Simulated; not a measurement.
# Ba3RhTa2O9, PBE +U: a self-consistent calculation at fixed positions

Program: an electronic-structure code (development build), plane waves with its own PAW datasets. The cell is disordered. It was generated, and needn't be a real material.

## Input

Lengths are in Å, energies in eV and positions fractional. Keys for the starting density, mixing and convergence are left out.

```yaml
crystal:
  lattice:
    - [6.755827, -0.151662, -0.102541]
    - [-0.065626, 6.627146, 0.058188]
    - [0.566172, -1.014972, 5.046399]
  atoms:
    - { symbol: Ba, position: [0.356201, 0.036558, 0.247977] }
    - { symbol: Ba, position: [0.504241, 0.348684, 0.807878] }
    - { symbol: Ba, position: [0.041218, 0.622268, 0.203849] }
    - { symbol: Rh, position: [0.816967, 0.216879, 0.126079] }
    - { symbol: Ta, position: [0.617955, 0.725158, 0.525257] }
    - { symbol: Ta, position: [0.055557, 0.341093, 0.635412] }
    - { symbol: O, position: [0.787759, 0.612346, 0.863669] }
    - { symbol: O, position: [0.589962, 0.759259, 0.978944] }
    - { symbol: O, position: [0.055522, 0.978569, 0.910034] }
    - { symbol: O, position: [0.665793, 0.009119, 0.843414] }
    - { symbol: O, position: [0.75977, 0.04721, 0.543598] }
    - { symbol: O, position: [0.40112, 0.462409, 0.380223] }
    - { symbol: O, position: [0.833627, 0.86302, 0.933842] }
    - { symbol: O, position: [0.974199, 0.047538, 0.351865] }
    - { symbol: O, position: [0.720053, 0.934576, 0.234921] }
kpoints:
  mp_grid: { grid: [3, 3, 4], shift: [0.0, 0.5, 0.0] }
magnetization:
  spin_polarized: false
scf:
  occupations: { method: methfessel_paxton, width: 0.0127 }
  lower_state_search: "off"
hamiltonian:
  pseudopotentials: { kind: paw }
  xc: pbe
  hubbard:
    projectors: all-electron-ortho-atomic
    sites:
      - { species: Rh, l: d, u_eff: 1.94 }
      - { species: O, l: p, u_eff: 6.09 }
basis:
  ecutwfc: 420
```

## Result

- Free energy: -49164.1868 eV per cell, -3277.6125 eV per atom (its zero depends on the PAW datasets)
- Energy extrapolated to zero smearing: -49164.1868 eV per cell
- Valence electrons: 127
- k-points at the start of the run: 19
- Spin: not polarised

Electrons near each atom are the smooth valence density's integral over a sphere (radii in Å: Ba 1.40, Rh 1.40, Ta 1.40, O 0.95). The spheres may overlap, only waves up to 11 Å⁻¹ are summed, and the values aren't ionic charges.

| Atom | Electrons |
|---|---|
| Ba 1 | 7.49 |
| Ba 2 | 7.52 |
| Ba 3 | 7.50 |
| Rh 4 | 16.27 |
| Ta 5 | 10.80 |
| Ta 6 | 10.80 |
| O 7 | 5.65 |
| O 8 | 5.73 |
| O 9 | 5.51 |
| O 10 | 5.75 |
| O 11 | 5.62 |
| O 12 | 5.62 |
| O 13 | 5.61 |
| O 14 | 5.67 |
| O 15 | 5.69 |

Eigenvalues of the Hubbard occupation matrices (for one spin):

- Rh 4 4d: 0.65 0.79 0.84 0.92 0.94
- O 7 2p: 0.63 0.83 0.90
- O 8 2p: 0.72 0.79 0.88
- O 9 2p: 0.57 0.90 0.93
- O 10 2p: 0.66 0.84 0.86
- O 11 2p: 0.51 0.77 0.93
- O 12 2p: 0.83 0.89 0.91
- O 13 2p: 0.53 0.63 0.87
- O 14 2p: 0.68 0.84 0.88
- O 15 2p: 0.46 0.84 0.93

Long-wave Fourier components of the smooth valence density, as its integral over the cell times exp(-iG·r), in electrons:

| h k l | d, Å | Re | Im |
|---|---|---|---|
| 1 0 0 | 6.724 | 5.60 | 34.8 |
| 0 1 0 | 6.508 | 14.2 | -4.55 |
| 0 0 1 | 5.063 | 7.71 | -5.51 |
| 1 -1 0 | 4.710 | 11.0 | 26.8 |
| 1 1 0 | 4.644 | -1.76 | 3.31 |
| 0 1 -1 | 4.415 | 11.6 | 10.1 |
| 1 0 1 | 4.242 | 3.03 | 8.62 |
| 1 0 -1 | 3.873 | 7.10 | 15.6 |
| 1 -1 1 | 3.857 | -4.96 | 0.05 |
| 0 1 1 | 3.678 | 4.58 | -5.82 |
| 1 1 -1 | 3.544 | 2.96 | 14.8 |
| 2 0 0 | 3.362 | -0.28 | -1.82 |
| 1 1 1 | 3.312 | 7.94 | -8.71 |
| 0 2 0 | 3.254 | 1.95 | -0.48 |

This state isn't known to be the ground state.
